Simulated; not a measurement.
# F8Mn4, r2SCAN: a self-consistent calculation at fixed positions

Program: an electronic-structure code (development build), plane waves with its own PAW datasets. The cell is strained, with displaced atoms. It was generated, and needn't be a real material.

## Input

Lengths are in Å, energies in eV and positions fractional. Keys for the starting density, mixing and convergence are left out.

```yaml
crystal:
  lattice:
    - [5.071082, -0.01571, 0.014955]
    - [-0.01571, 5.13803, 0.031324]
    - [0.015346, 0.032144, 5.359556]
  atoms:
    - { symbol: F, position: [0.172473, 0.160263, 0.637053] }
    - { symbol: F, position: [0.190916, 0.838991, 0.364919] }
    - { symbol: F, position: [0.795098, 0.834794, 0.637159] }
    - { symbol: F, position: [0.800137, 0.226914, 0.364951] }
    - { symbol: Mn, position: [0.985712, 0.973163, 0.024488] }
    - { symbol: Mn, position: [0.472439, 0.978841, 0.532679] }
    - { symbol: Mn, position: [0.001081, 0.467764, 0.492269] }
    - { symbol: Mn, position: [0.455306, 0.489379, 0.972929] }
    - { symbol: F, position: [0.300625, 0.308663, 0.269757] }
    - { symbol: F, position: [0.307781, 0.731292, 0.670048] }
    - { symbol: F, position: [0.699082, 0.725259, 0.26559] }
    - { symbol: F, position: [0.707191, 0.263541, 0.724581] }
kpoints:
  mp_grid: { grid: [4, 4, 4], shift: [0.0, 0.0, 0.5] }
magnetization:
  spin_polarized: false
scf:
  occupations: { method: fermi_dirac }
  lower_state_search: "off"
hamiltonian:
  pseudopotentials: { kind: paw }
  xc: r2scan
basis:
  ecutwfc: 500
```

## Result

- Free energy: -22081.3576 eV per cell, -1840.1131 eV per atom (its zero depends on the PAW datasets)
- Energy extrapolated to zero smearing: -22081.1365 eV per cell
- Valence electrons: 116
- k-points at the start of the run: 32
- Spin: not polarised

Electrons near each atom are the smooth valence density's integral over a sphere (radii in Å: F 0.96, Mn 1.40). The spheres may overlap, only waves up to 11 Å⁻¹ are summed, and the values aren't ionic charges.

| Atom | Electrons |
|---|---|
| F 1 | 6.79 |
| F 2 | 6.81 |
| F 3 | 6.75 |
| F 4 | 6.81 |
| Mn 5 | 13.71 |
| Mn 6 | 15.90 |
| Mn 7 | 14.82 |
| Mn 8 | 13.96 |
| F 9 | 6.74 |
| F 10 | 6.89 |
| F 11 | 6.69 |
| F 12 | 6.72 |

Long-wave Fourier components of the smooth valence density, as its integral over the cell times exp(-iG·r), in electrons:

| h k l | d, Å | Re | Im |
|---|---|---|---|
| 0 0 1 | 5.359 | -22.7 | 1.43 |
| 0 1 0 | 5.138 | 6.46 | -0.05 |
| 1 0 0 | 5.071 | 1.76 | -3.77 |
| 0 1 1 | 3.731 | -5.66 | 3.54 |
| 1 0 1 | 3.694 | -3.85 | -4.38 |
| 0 1 -1 | 3.687 | -6.20 | -2.11 |
| 1 0 -1 | 3.673 | -3.89 | 7.23 |
| 1 -1 0 | 3.620 | 3.82 | 4.25 |
| 1 1 0 | 3.598 | 6.16 | -1.13 |
| 1 -1 -1 | 3.006 | 42.3 | 6.51 |
| 1 1 1 | 3.005 | 34.4 | 17.8 |
| 1 -1 1 | 2.994 | 38.7 | -8.07 |
| 1 1 -1 | 2.970 | 33.1 | 8.59 |
| 0 0 2 | 2.680 | 16.2 | -6.29 |

This state isn't known to be the ground state.
